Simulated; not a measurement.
# Au2Cr2S4, LDA +U: a self-consistent calculation at fixed positions

Program: an electronic-structure code (development build), plane waves with its own PAW datasets. The cell matches entry 1510099 of the Crystallography Open Database, at 1.012 times its volume per atom.

## Input

Lengths are in Å, energies in eV and positions fractional. Keys for the starting density, mixing and convergence are left out.

```yaml
crystal:
  lattice:
    - [0.0, 2.01840711, 14.36493463]
    - [-1.74799778, -1.00921359, 14.36493463]
    - [1.74799778, -1.00921359, 14.36493463]
  symmetry: { detect: false, time_reversal: true }
  atoms:
    - { symbol: Au, position: [0.4164, 0.4164, 0.4163] }
    - { symbol: Au, position: [0.9164, 0.9164, 0.9163] }
    - { symbol: Cr, position: [0.16665, 0.16665, 0.16665], spin: 3.0 }
    - { symbol: Cr, position: [0.66665, 0.66665, 0.66665], spin: 3.0 }
    - { symbol: S, position: [0.4702, 0.4702, 0.4701] }
    - { symbol: S, position: [0.9702, 0.9702, 0.9701] }
    - { symbol: S, position: [0.3627, 0.3627, 0.3626] }
    - { symbol: S, position: [0.8627, 0.8627, 0.8626] }
kpoints:
  mp_grid: { grid: [6, 6, 6], shift: [0.0, 0.0, 0.0] }
magnetization:
  spin_polarized: true
scf:
  occupations: { method: fermi_dirac }
  lower_state_search: standard
hamiltonian:
  pseudopotentials: { kind: paw }
  xc: lda
  hubbard: { projectors: atomic, sites: [{ species: Cr, l: d, u_eff: 5.47 }] }
basis:
  ecutwfc: 420
```

## Result

- Free energy: -35849.9702 eV per cell, -4481.2463 eV per atom (its zero depends on the PAW datasets)
- Energy extrapolated to zero smearing: -35849.9658 eV per cell
- Valence electrons: 90
- k-points at the start of the run: 112
- Spin: collinear
- Total spin moment of the cell: about 0.0 μB

Electrons near each atom are the smooth valence density's integral over a sphere (radii in Å: Au 1.40, Cr 1.40, S 1.32). The spheres may overlap, only waves up to 11 Å⁻¹ are summed, and the values aren't ionic charges. The spin moments are the program's own, from other spheres that don't overlap.

| Atom | Electrons | Spin moment, μB |
|---|---|---|
| Au 1 | 17.85 | 0.00 |
| Au 2 | 17.85 | 0.00 |
| Cr 3 | 13.57 | 2.98 |
| Cr 4 | 13.57 | -2.98 |
| S 5 | 5.51 | -0.17 |
| S 6 | 5.51 | 0.17 |
| S 7 | 5.52 | 0.17 |
| S 8 | 5.52 | -0.17 |

Long-wave Fourier components of the smooth valence density, as its integral over the cell times exp(-iG·r), in electrons:

| h k l | d, Å | Re | Im |
|---|---|---|---|
| 2 2 2 | 7.183 | 0.14 | -0.29 |
| 4 4 4 | 3.591 | 39.4 | 0.48 |
| 0 1 1 | 2.998 | 6.20 | 11.0 |
| 1 0 1 | 2.998 | 6.20 | 11.0 |
| 1 1 0 | 2.998 | 6.22 | 11.0 |
| 1 1 2 | 2.915 | -21.8 | 37.3 |
| 1 2 1 | 2.915 | -21.8 | 37.3 |
| 2 1 1 | 2.915 | -21.8 | 37.3 |
| 2 3 3 | 2.639 | -15.0 | -26.4 |
| 3 2 3 | 2.639 | -15.0 | -26.4 |
| 3 3 2 | 2.639 | -15.0 | -26.4 |
| 3 3 4 | 2.477 | -1.69 | 3.43 |
| 3 4 3 | 2.477 | -1.70 | 3.43 |
| 4 3 3 | 2.477 | -1.70 | 3.43 |

This state isn't known to be the ground state.
